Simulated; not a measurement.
# Ge3SiCa2Be4, r2SCAN: a self-consistent calculation at fixed positions

Program: an electronic-structure code (development build), plane waves with its own PAW datasets. The cell is a crystal's, with a point defect. It was generated, and needn't be a real material.

## Input

Lengths are in Å, energies in eV and positions fractional. Keys for the starting density, mixing and convergence are left out.

```yaml
crystal:
  lattice:
    - [3.847867, -0.040553, 0.038939]
    - [-0.040553, 3.88689, -0.14444]
    - [0.096089, -0.35643, 10.098723]
  atoms:
    - { symbol: Ge, position: [0.220006, 0.237061, 0.379361] }
    - { symbol: Si, position: [0.7644, 0.768727, 0.632602] }
    - { symbol: Ca, position: [0.21841, 0.227591, 0.74072] }
    - { symbol: Ca, position: [0.729125, 0.75827, 0.237909] }
    - { symbol: Be, position: [0.24659, 0.273892, 0.107471] }
    - { symbol: Be, position: [0.733221, 0.769201, 0.87471] }
    - { symbol: Ge, position: [0.739485, 0.209037, 0.017207] }
    - { symbol: Ge, position: [0.278993, 0.737259, 0.992858] }
    - { symbol: Be, position: [0.785016, 0.227228, 0.504515] }
    - { symbol: Be, position: [0.288405, 0.730523, 0.4857] }
kpoints:
  mp_grid: { grid: [5, 5, 2], shift: [0.0, 0.5, 0.5] }
magnetization:
  spin_polarized: false
scf:
  occupations: { method: gaussian, width: 0.0486 }
  lower_state_search: "off"
hamiltonian:
  pseudopotentials: { kind: paw }
  xc: r2scan
basis:
  ecutwfc: 500
```

## Result

- Free energy: -17565.1671 eV per cell, -1756.5167 eV per atom (its zero depends on the PAW datasets)
- Energy extrapolated to zero smearing: -17565.1658 eV per cell
- Valence electrons: 74
- k-points at the start of the run: 25
- Spin: not polarised

Electrons near each atom are the smooth valence density's integral over a sphere (radii in Å: Ge 1.40, Si 1.40, Ca 1.40, Be 1.31). The spheres may overlap, only waves up to 11 Å⁻¹ are summed, and the values aren't ionic charges.

| Atom | Electrons |
|---|---|
| Ge 1 | 13.34 |
| Si 2 | 3.51 |
| Ca 3 | 8.58 |
| Ca 4 | 8.56 |
| Be 5 | 2.38 |
| Be 6 | 2.23 |
| Ge 7 | 13.44 |
| Ge 8 | 13.39 |
| Be 9 | 2.11 |
| Be 10 | 2.03 |

Long-wave Fourier components of the smooth valence density, as its integral over the cell times exp(-iG·r), in electrons:

| h k l | d, Å | Re | Im |
|---|---|---|---|
| 0 0 1 | 10.077 | 13.8 | -7.38 |
| 0 0 2 | 5.039 | 11.6 | 6.03 |
| 0 1 0 | 3.879 | 4.39 | -8.76 |
| 1 0 0 | 3.847 | -0.11 | -8.71 |
| 0 1 -1 | 3.711 | -0.48 | 7.86 |
| 1 0 1 | 3.616 | 0.06 | 8.20 |
| 1 0 -1 | 3.572 | -8.79 | 6.57 |
| 0 1 1 | 3.535 | 2.46 | 7.72 |
| 0 0 3 | 3.359 | 25.2 | -9.29 |
| 0 1 -2 | 3.187 | -6.47 | -0.47 |
| 1 0 2 | 3.085 | 10.3 | 0.70 |
| 1 0 -2 | 3.031 | -15.5 | -2.39 |
| 0 1 2 | 2.972 | 7.27 | -0.26 |
| 1 -1 0 | 2.759 | 2.30 | 7.09 |

This state isn't known to be the ground state.
